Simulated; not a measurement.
# Si2Fe, r2SCAN: a self-consistent calculation at fixed positions

Program: an electronic-structure code (development build), plane waves with its own PAW datasets. The cell is a known structure type with other elements put in, at an estimated volume. It was generated, and needn't be a real material.

## Input

Lengths are in Å, energies in eV and positions fractional. Keys for the starting density, mixing and convergence are left out.

```yaml
crystal:
  lattice:
    - [0.0, 3.115481, 0.0]
    - [3.115481, 0.0, 0.0]
    - [1.557741, 1.557741, -3.795181]
  atoms:
    - { symbol: Si, position: [0.3347, 0.3347, 0.3306] }
    - { symbol: Si, position: [0.6653, 0.6653, 0.6694] }
    - { symbol: Fe, position: [0.0, 0.0, 0.0] }
kpoints:
  mp_grid: { grid: [6, 6, 5], shift: [0.5, 0.5, 0.0] }
magnetization:
  spin_polarized: false
scf:
  occupations: { method: fermi_dirac }
  lower_state_search: "off"
hamiltonian:
  pseudopotentials: { kind: paw }
  xc: r2scan
basis:
  ecutwfc: 500
```

## Result

- Free energy: -5763.6256 eV per cell, -1921.2085 eV per atom (its zero depends on the PAW datasets)
- Energy extrapolated to zero smearing: -5763.5854 eV per cell
- Valence electrons: 24
- k-points at the start of the run: 54
- Spin: not polarised

Electrons near each atom are the smooth valence density's integral over a sphere (radii in Å: Si 1.40, Fe 1.40). The spheres may overlap, only waves up to 11 Å⁻¹ are summed, and the values aren't ionic charges.

| Atom | Electrons |
|---|---|
| Si 1 | 3.70 |
| Si 2 | 3.70 |
| Fe 3 | 16.14 |

Long-wave Fourier components of the smooth valence density, as the integral over the cell of the density times exp(-iG·r), in electrons:

| h k l | d, Å | Re | Im |
|---|---|---|---|
| 0 0 1 | 3.795 | 11.2 | 0.00 |
| 0 1 1 | 2.882 | 10.3 | 0.00 |
| 1 0 1 | 2.882 | 10.3 | 0.00 |
| 0 1 0 | 2.882 | 10.3 | 0.00 |
| 1 0 0 | 2.882 | 10.3 | 0.00 |
| 1 1 1 | 2.203 | 9.53 | 0.00 |
| 1 -1 0 | 2.203 | 9.53 | 0.00 |
| 0 1 2 | 1.964 | 8.13 | 0.00 |
| 0 1 -1 | 1.964 | 8.13 | 0.00 |
| 1 0 2 | 1.964 | 8.13 | 0.00 |
| 1 0 -1 | 1.964 | 8.13 | 0.00 |
| 1 1 0 | 1.905 | 7.98 | 0.00 |
| 1 1 2 | 1.905 | 7.98 | 0.00 |
| 1 -1 1 | 1.905 | 7.98 | 0.00 |

This state isn't known to be the ground state. Spin polarisation was switched off, and a magnetic state may lie much lower.
